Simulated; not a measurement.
# Sc4Si8Rh4, r2SCAN: a self-consistent calculation at fixed positions

Program: an electronic-structure code (development build), plane waves with its own PAW datasets. The cell matches entry 2106278 of the Crystallography Open Database, at 1.039 times its volume per atom.

## Input

Lengths are in Å, energies in eV and positions fractional. Keys for the starting density, mixing and convergence are left out.

```yaml
crystal:
  lattice:
    - [6.372254, 0.0, 0.0]
    - [0.0, 4.076338, 0.0]
    - [0.0, 0.0, 9.638388]
  atoms:
    - { symbol: Sc, position: [0.2385, 0.25, 0.3181] }
    - { symbol: Sc, position: [0.2615, 0.75, 0.8181] }
    - { symbol: Sc, position: [0.7385, 0.25, 0.1819] }
    - { symbol: Sc, position: [0.7615, 0.75, 0.6819] }
    - { symbol: Si, position: [0.2318, 0.25, 0.0282] }
    - { symbol: Si, position: [0.2682, 0.75, 0.5282] }
    - { symbol: Si, position: [0.7318, 0.25, 0.4718] }
    - { symbol: Si, position: [0.7682, 0.75, 0.9718] }
    - { symbol: Rh, position: [0.5832, 0.25, 0.9008] }
    - { symbol: Rh, position: [0.9168, 0.75, 0.4008] }
    - { symbol: Rh, position: [0.0832, 0.25, 0.5992] }
    - { symbol: Rh, position: [0.4168, 0.75, 0.0992] }
    - { symbol: Si, position: [0.9573, 0.25, 0.8413] }
    - { symbol: Si, position: [0.5427, 0.75, 0.3413] }
    - { symbol: Si, position: [0.4573, 0.25, 0.6587] }
    - { symbol: Si, position: [0.0427, 0.75, 0.1587] }
kpoints:
  mp_grid: { grid: [3, 5, 2], shift: [0.0, 0.0, 0.5] }
magnetization:
  spin_polarized: false
scf:
  occupations: { method: cold, width: 0.2294 }
  lower_state_search: "off"
hamiltonian:
  pseudopotentials: { kind: paw }
  xc: r2scan
basis:
  ecutwfc: 500
```

## Result

- Free energy: -39351.1707 eV per cell, -2459.4482 eV per atom (its zero depends on the PAW datasets)
- Energy extrapolated to zero smearing: -39351.1671 eV per cell
- Valence electrons: 144
- k-points at the start of the run: 6
- Spin: not polarised

Electrons near each atom are the smooth valence density's integral over a sphere (radii in Å: Sc 1.40, Si 1.40, Rh 1.40). The spheres may overlap, only waves up to 11 Å⁻¹ are summed, and the values aren't ionic charges.

| Atom | Electrons |
|---|---|
| Sc 1 | 9.60 |
| Sc 2 | 9.60 |
| Sc 3 | 9.60 |
| Sc 4 | 9.60 |
| Si 5 | 3.62 |
| Si 6 | 3.62 |
| Si 7 | 3.62 |
| Si 8 | 3.62 |
| Rh 9 | 16.59 |
| Rh 10 | 16.59 |
| Rh 11 | 16.59 |
| Rh 12 | 16.59 |
| Si 13 | 3.60 |
| Si 14 | 3.60 |
| Si 15 | 3.60 |
| Si 16 | 3.60 |

Long-wave Fourier components of the smooth valence density, as its integral over the cell times exp(-iG·r), in electrons:

| h k l | d, Å | Re | Im |
|---|---|---|---|
| 1 0 1 | 5.316 | -35.3 | 0.00 |
| 1 0 -1 | 5.316 | -35.3 | 0.00 |
| 0 0 2 | 4.819 | 0.56 | 0.00 |
| 1 0 2 | 3.844 | -5.60 | 0.00 |
| 1 0 -2 | 3.844 | 5.60 | 0.00 |
| 0 1 1 | 3.754 | 6.95 | 0.00 |
| 0 1 -1 | 3.754 | -6.95 | 0.00 |
| 1 1 1 | 3.235 | 25.2 | 0.00 |
| 1 1 -1 | 3.235 | 25.2 | 0.00 |
| 1 -1 1 | 3.235 | -25.2 | 0.00 |
| 1 -1 -1 | 3.235 | -25.2 | 0.00 |
| 2 0 0 | 3.186 | -4.06 | 0.00 |
| 2 0 1 | 3.025 | 16.5 | 0.00 |
| 2 0 -1 | 3.025 | -16.5 | 0.00 |

This state isn't known to be the ground state.
